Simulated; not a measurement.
# GdSb, r2SCAN: a self-consistent calculation at fixed positions

Program: an electronic-structure code (development build), plane waves with its own PAW datasets. The cell is a known structure type with other elements put in, at an estimated volume. It was generated, and needn't be a real material.

## Input

Lengths are in Å, energies in eV and positions fractional. Keys for the starting density, mixing and convergence are left out.

```yaml
crystal:
  lattice:
    - [0.0, 3.075765, 3.075765]
    - [3.075765, 0.0, 3.075765]
    - [3.075765, 3.075765, 0.0]
  atoms:
    - { symbol: Gd, position: [0.0, 0.0, 0.0] }
    - { symbol: Sb, position: [0.5, 0.5, 0.5] }
kpoints:
  mp_grid: { grid: [5, 5, 5], shift: [0.0, 0.0, 0.0] }
magnetization:
  spin_polarized: false
scf:
  occupations: { method: fermi_dirac }
  lower_state_search: standard
hamiltonian:
  pseudopotentials: { kind: paw }
  xc: r2scan
basis:
  ecutwfc: 500
```

## Result

- Free energy: -15839.8206 eV per cell, -7919.9103 eV per atom (its zero depends on the PAW datasets)
- Energy extrapolated to zero smearing: -15839.7495 eV per cell
- Valence electrons: 33
- k-points at the start of the run: 63 (the crystal's symmetry wasn't imposed)
- Spin: not polarised

Electrons near each atom are the smooth valence density's integral over a sphere (radii in Å: Gd 1.40, Sb 1.40). The spheres may overlap, only waves up to 11 Å⁻¹ are summed, and the values aren't ionic charges.

| Atom | Electrons |
|---|---|
| Gd 1 | 15.83 |
| Sb 2 | 13.35 |

Long-wave Fourier components of the smooth valence density, as its integral over the cell times exp(-iG·r), in electrons:

| h k l | d, Å | Re | Im |
|---|---|---|---|
| 0 0 1 | 3.552 | 1.74 | 0.00 |
| 0 1 0 | 3.552 | 1.74 | 0.00 |
| 1 0 0 | 3.552 | 1.74 | 0.00 |
| 1 1 1 | 3.552 | 1.74 | 0.00 |
| 0 1 1 | 3.076 | 19.8 | 0.00 |
| 1 0 1 | 3.076 | 19.8 | 0.00 |
| 1 1 0 | 3.076 | 19.8 | 0.00 |
| 0 1 -1 | 2.175 | 13.9 | 0.00 |
| 1 0 -1 | 2.175 | 13.9 | 0.00 |
| 1 1 2 | 2.175 | 13.9 | 0.00 |
| 1 -1 0 | 2.175 | 13.9 | 0.00 |
| 1 2 1 | 2.175 | 13.9 | 0.00 |
| 2 1 1 | 2.175 | 13.9 | 0.00 |
| 1 1 -1 | 1.855 | 0.61 | 0.00 |

This state isn't known to be the ground state.
